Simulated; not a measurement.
# Cu6S4K2, a composed functional: a self-consistent calculation at fixed positions

Program: an electronic-structure code (development build), plane waves with its own PAW datasets. The cell is disordered. It was generated, and needn't be a real material.

## Input

Lengths are in Å, energies in eV and positions fractional. Keys for the starting density, mixing and convergence are left out.

```yaml
crystal:
  lattice:
    - [6.936107, -0.891972, 0.819159]
    - [0.961784, 5.732303, 0.103284]
    - [-0.65719, 0.03779, 5.67815]
  atoms:
    - { symbol: Cu, position: [0.106031, 0.660415, 0.485712] }
    - { symbol: Cu, position: [0.748206, 0.696649, 0.692591] }
    - { symbol: S, position: [0.493887, 0.128873, 0.733584] }
    - { symbol: S, position: [0.45263, 0.462488, 0.460011] }
    - { symbol: Cu, position: [0.524911, 0.431201, 0.02646] }
    - { symbol: Cu, position: [0.232775, 0.722756, 0.057283] }
    - { symbol: K, position: [0.108651, 0.15904, 0.326464] }
    - { symbol: K, position: [0.579759, 0.960756, 0.268375] }
    - { symbol: Cu, position: [0.086049, 0.373714, 0.836624] }
    - { symbol: Cu, position: [0.859016, 0.564453, 0.158731] }
    - { symbol: S, position: [0.758667, 0.29265, 0.565674] }
    - { symbol: S, position: [0.833799, 0.071854, 0.888297] }
kpoints:
  mp_grid: { grid: [3, 3, 3], shift: [0.5, 0.0, 0.0] }
magnetization:
  spin_polarized: false
scf:
  occupations: { method: gaussian, width: 0.0461 }
  lower_state_search: "off"
hamiltonian:
  pseudopotentials: { kind: paw }
  xc: { exchange: r2scan, correlation: pbe }
basis:
  ecutwfc: 500
```

## Result

- Free energy: -46485.8170 eV per cell, -3873.8181 eV per atom (its zero depends on the PAW datasets)
- Energy extrapolated to zero smearing: -46485.8142 eV per cell
- Valence electrons: 156
- k-points at the start of the run: 14
- Spin: not polarised

Electrons near each atom are the smooth valence density's integral over a sphere (radii in Å: Cu 1.40, S 1.32, K 1.40). The spheres may overlap, only waves up to 11 Å⁻¹ are summed, and the values aren't ionic charges.

| Atom | Electrons |
|---|---|
| Cu 1 | 18.25 |
| Cu 2 | 18.17 |
| S 3 | 5.32 |
| S 4 | 5.24 |
| Cu 5 | 18.30 |
| Cu 6 | 18.16 |
| K 7 | 7.95 |
| K 8 | 7.98 |
| Cu 9 | 18.25 |
| Cu 10 | 18.25 |
| S 11 | 5.40 |
| S 12 | 5.32 |

Long-wave Fourier components of the smooth valence density, as the integral over the cell of the density times exp(-iG·r), in electrons:

| h k l | d, Å | Re | Im |
|---|---|---|---|
| 1 0 0 | 7.035 | 16.9 | 3.15 |
| 0 1 0 | 5.809 | -49.6 | 20.1 |
| 0 0 1 | 5.716 | 18.6 | 0.70 |
| 1 1 0 | 4.570 | -12.1 | 9.46 |
| 1 0 1 | 4.439 | -18.7 | -0.58 |
| 1 0 -1 | 4.434 | -2.16 | -7.83 |
| 1 -1 0 | 4.394 | -12.0 | -11.9 |
| 0 1 1 | 4.085 | -7.48 | -9.45 |
| 0 1 -1 | 4.064 | -24.6 | -6.26 |
| 1 1 1 | 3.578 | 14.5 | -25.3 |
| 1 1 -1 | 3.561 | 15.2 | 8.65 |
| 2 0 0 | 3.518 | -2.44 | -27.1 |
| 1 -1 -1 | 3.489 | 17.7 | -13.3 |
| 1 -1 1 | 3.478 | -14.6 | 15.1 |

This state isn't known to be the ground state.
